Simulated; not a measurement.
# PdSnNd, r2SCAN: a self-consistent calculation at fixed positions

Program: an electronic-structure code (development build), plane waves with its own PAW datasets. The cell is a known structure type with other elements put in, at an estimated volume. It was generated, and needn't be a real material.

## Input

Lengths are in Å, energies in eV and positions fractional. Keys for the starting density, mixing and convergence are left out.

```yaml
crystal:
  lattice:
    - [0.0, 3.267016, 3.267016]
    - [3.267016, 0.0, 3.267016]
    - [3.267016, 3.267016, 0.0]
  atoms:
    - { symbol: Pd, position: [0.5, 0.5, 0.5] }
    - { symbol: Sn, position: [0.0, 0.0, 0.0] }
    - { symbol: Nd, position: [0.25, 0.25, 0.25] }
kpoints:
  mp_grid: { grid: [5, 5, 5], shift: [0.0, 0.0, 0.0] }
magnetization:
  spin_polarized: false
scf:
  occupations: { method: gaussian, width: 0.0769 }
  lower_state_search: "off"
hamiltonian:
  pseudopotentials: { kind: paw }
  xc: r2scan
basis:
  ecutwfc: 500
```

## Result

- Free energy: -20366.4059 eV per cell, -6788.8020 eV per atom (its zero depends on the PAW datasets)
- Energy extrapolated to zero smearing: -20366.3898 eV per cell
- Valence electrons: 46
- k-points at the start of the run: 10
- Spin: not polarised

Electrons near each atom are the smooth valence density's integral over a sphere (radii in Å: Pd 1.40, Sn 1.40, Nd 1.40). The spheres may overlap, only waves up to 11 Å⁻¹ are summed, and the values aren't ionic charges.

| Atom | Electrons |
|---|---|
| Pd 1 | 17.36 |
| Sn 2 | 12.49 |
| Nd 3 | 11.85 |

Long-wave Fourier components of the smooth valence density, as the integral over the cell of the density times exp(-iG·r), in electrons:

| h k l | d, Å | Re | Im |
|---|---|---|---|
| 0 0 1 | 3.772 | -3.86 | -8.31 |
| 0 1 0 | 3.772 | -3.86 | -8.31 |
| 1 0 0 | 3.772 | -3.86 | -8.31 |
| 1 1 1 | 3.772 | -3.86 | 8.31 |
| 0 1 1 | 3.267 | 13.9 | 0.00 |
| 1 0 1 | 3.267 | 13.9 | 0.00 |
| 1 1 0 | 3.267 | 13.9 | 0.00 |
| 0 1 -1 | 2.310 | 19.6 | 0.00 |
| 1 0 -1 | 2.310 | 19.6 | 0.00 |
| 1 1 2 | 2.310 | 19.6 | 0.00 |
| 1 2 1 | 2.310 | 19.6 | 0.00 |
| 1 -1 0 | 2.310 | 19.6 | 0.00 |
| 2 1 1 | 2.310 | 19.6 | 0.00 |
| 0 1 2 | 1.970 | -2.17 | 2.91 |

A later search on this cell and these settings reached a state 9.0 meV per atom lower, so the state above isn't the ground state. Spin polarisation was switched off, and a magnetic state may lie much lower.
